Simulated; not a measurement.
# Se8Al2Sc4, a composed functional: a self-consistent calculation at fixed positions

Program: an electronic-structure code (development build), plane waves with its own PAW datasets. The cell is a known structure type with other elements put in, at an estimated volume. It was generated, and needn't be a real material.

## Input

Lengths are in Å, energies in eV and positions fractional. Keys for the starting density, mixing and convergence are left out.

```yaml
crystal:
  lattice:
    - [0.0, 5.621237, 5.621237]
    - [5.621237, 0.0, 5.621237]
    - [5.621237, 5.621237, 0.0]
  atoms:
    - { symbol: Se, position: [0.383, 0.383, 0.383] }
    - { symbol: Se, position: [0.399, 0.867, 0.867] }
    - { symbol: Se, position: [0.383, 0.383, 0.851] }
    - { symbol: Se, position: [0.867, 0.399, 0.867] }
    - { symbol: Se, position: [0.851, 0.383, 0.383] }
    - { symbol: Se, position: [0.867, 0.867, 0.867] }
    - { symbol: Se, position: [0.383, 0.851, 0.383] }
    - { symbol: Se, position: [0.867, 0.867, 0.399] }
    - { symbol: Al, position: [0.0, 0.0, 0.0] }
    - { symbol: Al, position: [0.25, 0.25, 0.25] }
    - { symbol: Sc, position: [0.625, 0.625, 0.625] }
    - { symbol: Sc, position: [0.125, 0.625, 0.625] }
    - { symbol: Sc, position: [0.625, 0.625, 0.125] }
    - { symbol: Sc, position: [0.625, 0.125, 0.625] }
kpoints:
  mp_grid: { grid: [3, 3, 3], shift: [0.0, 0.0, 0.0] }
magnetization:
  spin_polarized: false
scf:
  occupations: { method: gaussian, width: 0.0449 }
  lower_state_search: "off"
hamiltonian:
  pseudopotentials: { kind: paw }
  xc: { exchange: rpw86, correlation: vwn5 }
basis:
  ecutwfc: 420
```

## Result

- Free energy: -54186.6025 eV per cell, -3870.4716 eV per atom (its zero depends on the PAW datasets)
- Energy extrapolated to zero smearing: -54186.5985 eV per cell
- Valence electrons: 178
- k-points at the start of the run: 4
- Spin: not polarised

Electrons near each atom are the smooth valence density's integral over a sphere (radii in Å: Se 1.40, Al 1.40, Sc 1.40). The spheres may overlap, only waves up to 11 Å⁻¹ are summed, and the values aren't ionic charges.

| Atom | Electrons |
|---|---|
| Se 1 | 15.17 |
| Se 2 | 15.17 |
| Se 3 | 15.17 |
| Se 4 | 15.17 |
| Se 5 | 15.17 |
| Se 6 | 15.17 |
| Se 7 | 15.17 |
| Se 8 | 15.17 |
| Al 9 | 1.92 |
| Al 10 | 1.92 |
| Sc 11 | 9.54 |
| Sc 12 | 9.54 |
| Sc 13 | 9.54 |
| Sc 14 | 9.54 |

Long-wave Fourier components of the smooth valence density, as its integral over the cell times exp(-iG·r), in electrons:

| h k l | d, Å | Re | Im |
|---|---|---|---|
| 1 1 1 | 6.491 | -17.5 | -17.5 |
| 0 0 1 | 6.491 | -17.5 | 17.5 |
| 0 1 0 | 6.491 | -17.5 | 17.5 |
| 1 0 0 | 6.491 | -17.5 | 17.5 |
| 1 1 2 | 3.975 | 3.02 | 0.00 |
| 1 2 1 | 3.975 | 3.02 | 0.00 |
| 1 -1 0 | 3.975 | 3.02 | 0.00 |
| 2 1 1 | 3.975 | 3.02 | 0.00 |
| 0 1 -1 | 3.975 | 3.02 | 0.00 |
| 1 0 -1 | 3.975 | 3.02 | 0.00 |
| 1 -1 1 | 3.390 | 8.83 | -8.83 |
| 1 -1 -1 | 3.390 | 8.83 | 8.83 |
| 2 2 1 | 3.390 | 8.83 | -8.83 |
| 0 1 2 | 3.390 | 8.83 | 8.83 |

This state isn't known to be the ground state.
